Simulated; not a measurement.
# TiRb2F6, r2SCAN: a self-consistent calculation at fixed positions

Program: an electronic-structure code (development build), plane waves with its own PAW datasets. The cell is a known structure type with other elements put in, then strained and with its atoms displaced. It was generated, and needn't be a real material.

## Input

Lengths are in Å, energies in eV and positions fractional. Keys for the starting density, mixing and convergence are left out.

```yaml
crystal:
  lattice:
    - [5.98589, 0.061917, 0.038904]
    - [-2.939324, 5.479766, 0.101877]
    - [0.031333, 0.112836, 5.058778]
  atoms:
    - { symbol: Ti, position: [0.996082, 0.006238, 0.018939] }
    - { symbol: Rb, position: [0.64336, 0.311838, 0.278224] }
    - { symbol: Rb, position: [0.32377, 0.672188, 0.66174] }
    - { symbol: F, position: [0.122304, 0.864089, 0.228864] }
    - { symbol: F, position: [0.124372, 0.269472, 0.20417] }
    - { symbol: F, position: [0.742426, 0.9096, 0.223534] }
    - { symbol: F, position: [0.889144, 0.182363, 0.787086] }
    - { symbol: F, position: [0.309718, 0.159368, 0.781751] }
    - { symbol: F, position: [0.885878, 0.742039, 0.751107] }
kpoints:
  mp_grid: { grid: [4, 3, 4], shift: [0.0, 0.5, 0.5] }
magnetization:
  spin_polarized: true
  magnetic_field: -5.63
scf:
  occupations: { method: fermi_dirac, width: 0.0445 }
hamiltonian:
  pseudopotentials: { kind: paw }
  xc: r2scan
basis:
  ecutwfc: 500
```

## Result

- Free energy: -13931.8581 eV per cell, -1547.9842 eV per atom (its zero depends on the PAW datasets)
- Energy extrapolated to zero smearing: -13931.8581 eV per cell
- Valence electrons: 72
- k-points at the start of the run: 24
- Spin: collinear, with every site's spin moment under 0.01 μB

Electrons near each atom are the smooth valence density's integral over a sphere (radii in Å: Ti 1.40, Rb 1.40, F 0.96). The spheres may overlap, only waves up to 11 Å⁻¹ are summed, and the values aren't ionic charges.

| Atom | Electrons |
|---|---|
| Ti 1 | 13.20 |
| Rb 2 | 7.44 |
| Rb 3 | 7.44 |
| F 4 | 6.79 |
| F 5 | 6.79 |
| F 6 | 6.84 |
| F 7 | 6.75 |
| F 8 | 6.72 |
| F 9 | 6.71 |

Long-wave Fourier components of the smooth valence density, as its integral over the cell times exp(-iG·r), in electrons:

| h k l | d, Å | Re | Im |
|---|---|---|---|
| 0 1 0 | 5.506 | 19.1 | -3.81 |
| 1 0 0 | 5.302 | 19.2 | -0.73 |
| 1 -1 0 | 5.215 | 15.6 | 0.28 |
| 0 0 1 | 5.055 | 11.4 | -1.59 |
| 0 1 1 | 3.808 | 9.62 | -8.87 |
| 1 0 1 | 3.718 | 15.8 | 0.01 |
| 1 -1 -1 | 3.649 | 12.1 | 2.34 |
| 0 1 -1 | 3.644 | 14.3 | -0.73 |
| 1 -1 1 | 3.611 | 11.5 | -0.69 |
| 1 0 -1 | 3.602 | 8.70 | 1.94 |
| 1 1 0 | 3.157 | 9.54 | 3.36 |
| 1 -2 0 | 3.102 | 7.02 | 0.71 |
| 2 -1 0 | 2.992 | 7.32 | 2.12 |
| 0 2 0 | 2.753 | -12.7 | 0.97 |

This state isn't known to be the ground state.
